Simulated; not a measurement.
# S2KAu, r2SCAN0: a self-consistent calculation at fixed positions

Program: an electronic-structure code (development build), plane waves with its own PAW datasets. The cell is a known structure type with other elements put in, at an estimated volume. It was generated, and needn't be a real material.

## Input

Lengths are in Å, energies in eV and positions fractional. Keys for the starting density, mixing and convergence are left out.

```yaml
crystal:
  lattice:
    - [4.067604, 0.0, 0.0]
    - [0.0, 6.636378, 0.0]
    - [0.0, 0.0, 3.409526]
  atoms:
    - { symbol: S, position: [0.0, 0.247, 0.5] }
    - { symbol: S, position: [0.0, 0.753, 0.5] }
    - { symbol: K, position: [0.5, 0.5, 0.0] }
    - { symbol: Au, position: [0.0, 0.0, 0.0] }
kpoints:
  mp_grid: { grid: [3, 2, 3], shift: [0, 0, 0] }
magnetization:
  spin_polarized: false
scf:
  occupations: { method: fermi_dirac }
hamiltonian:
  pseudopotentials: { kind: paw }
  xc: r2scan0
basis:
  ecutwfc: 500
```

## Result

The hybrid ran on the mesh above. Its free energy and density were then corrected to a 5×3×5 mesh, by adding the change that an r2SCAN run showed between the two meshes.

- Free energy: -16516.4903 eV per cell, -4129.1226 eV per atom (its zero depends on the PAW datasets)
- Valence electrons: 40
- k-points at the start of the run: 8
- Spin: not polarised

Electrons near each atom are the smooth valence density's integral over a sphere (radii in Å: S 1.32, K 1.40, Au 1.40). The spheres may overlap, only waves up to 11 Å⁻¹ are summed, and the values aren't ionic charges.

| Atom | Electrons |
|---|---|
| S 1 | 5.42 |
| S 2 | 5.42 |
| K 3 | 7.88 |
| Au 4 | 18.04 |

Long-wave Fourier components of the smooth valence density, as its integral over the cell times exp(-iG·r), in electrons:

| h k l | d, Å | Re | Im |
|---|---|---|---|
| 0 1 0 | 6.636 | 9.49 | 0.00 |
| 1 0 0 | 4.068 | 15.6 | 0.00 |
| 1 1 0 | 3.468 | 18.8 | 0.00 |
| 1 -1 0 | 3.468 | 18.8 | 0.00 |
| 0 0 1 | 3.409 | 11.9 | 0.00 |
| 0 2 0 | 3.318 | 11.8 | 0.00 |
| 0 1 1 | 3.033 | 6.67 | 0.00 |
| 0 1 -1 | 3.033 | 6.67 | 0.00 |
| 1 0 1 | 2.613 | 1.90 | 0.00 |
| 1 0 -1 | 2.613 | 1.90 | 0.00 |
| 1 2 0 | 2.571 | 1.98 | 0.00 |
| 1 -2 0 | 2.571 | 1.98 | 0.00 |
| 1 1 1 | 2.431 | 13.4 | 0.00 |
| 1 1 -1 | 2.431 | 13.4 | 0.00 |

This state isn't known to be the ground state.
